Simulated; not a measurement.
# Ba2Au4S4, a composed functional: a self-consistent calculation at fixed positions

Program: an electronic-structure code (development build), plane waves with its own PAW datasets. The cell is strained, with displaced atoms. It was generated, and needn't be a real material.

## Input

Lengths are in Å, energies in eV and positions fractional. Keys for the starting density, mixing and convergence are left out.

```yaml
crystal:
  lattice:
    - [-0.016924, 6.317392, 0.021632]
    - [6.312962, -0.016924, -0.012109]
    - [3.160135, 3.128589, -6.38292]
  atoms:
    - { symbol: Ba, position: [0.347114, 0.58751, 0.76385] }
    - { symbol: Ba, position: [0.595402, 0.44938, 0.190291] }
    - { symbol: Au, position: [0.991386, 0.555753, 0.487812] }
    - { symbol: Au, position: [0.465422, 0.988759, 0.026483] }
    - { symbol: Au, position: [0.01291, 0.032259, 0.472688] }
    - { symbol: Au, position: [0.022884, 0.048351, 0.030604] }
    - { symbol: S, position: [0.094824, 0.330081, 0.260896] }
    - { symbol: S, position: [0.377082, 0.160068, 0.693857] }
    - { symbol: S, position: [0.858263, 0.652793, 0.771517] }
    - { symbol: S, position: [0.635334, 0.849571, 0.233017] }
kpoints:
  mp_grid: { grid: [3, 3, 3], shift: [0.0, 0.0, 0.0] }
magnetization:
  spin_polarized: false
scf:
  occupations: { method: fermi_dirac, width: 0.0156 }
  lower_state_search: "off"
hamiltonian:
  pseudopotentials: { kind: paw }
  xc: { exchange: { rpw86: 0.26, b88: 0.74 }, correlation: lyp }
basis:
  ecutwfc: 420
```

## Result

- Free energy: -68339.8908 eV per cell, -6833.9891 eV per atom (its zero depends on the PAW datasets)
- Energy extrapolated to zero smearing: -68339.8908 eV per cell
- Valence electrons: 120
- k-points at the start of the run: 14
- Spin: not polarised

Electrons near each atom are the smooth valence density's integral over a sphere (radii in Å: Ba 1.40, Au 1.40, S 1.32). The spheres may overlap, only waves up to 11 Å⁻¹ are summed, and the values aren't ionic charges.

| Atom | Electrons |
|---|---|
| Ba 1 | 7.37 |
| Ba 2 | 7.48 |
| Au 3 | 17.79 |
| Au 4 | 17.95 |
| Au 5 | 18.54 |
| Au 6 | 17.89 |
| S 7 | 6.63 |
| S 8 | 5.30 |
| S 9 | 5.56 |
| S 10 | 5.71 |

Long-wave Fourier components of the smooth valence density, as its integral over the cell times exp(-iG·r), in electrons:

| h k l | d, Å | Re | Im |
|---|---|---|---|
| 0 0 1 | 6.388 | 2.29 | -9.99 |
| 1 0 0 | 5.678 | 23.5 | -6.79 |
| 0 1 1 | 5.668 | 20.4 | -11.6 |
| 0 1 0 | 5.651 | 20.3 | -0.47 |
| 1 0 1 | 5.647 | -25.2 | -6.27 |
| 1 -1 0 | 4.477 | 8.30 | -2.62 |
| 1 1 1 | 4.454 | -7.25 | -13.0 |
| 1 -1 -1 | 3.679 | -5.10 | 7.36 |
| 1 1 0 | 3.657 | -5.51 | -9.95 |
| 1 -1 1 | 3.654 | 5.40 | 0.26 |
| 1 1 2 | 3.650 | -0.02 | -7.24 |
| 1 0 -1 | 3.542 | -32.1 | 1.35 |
| 0 1 2 | 3.537 | 27.0 | -8.97 |
| 0 1 -1 | 3.524 | 27.0 | 2.97 |

This state isn't known to be the ground state.
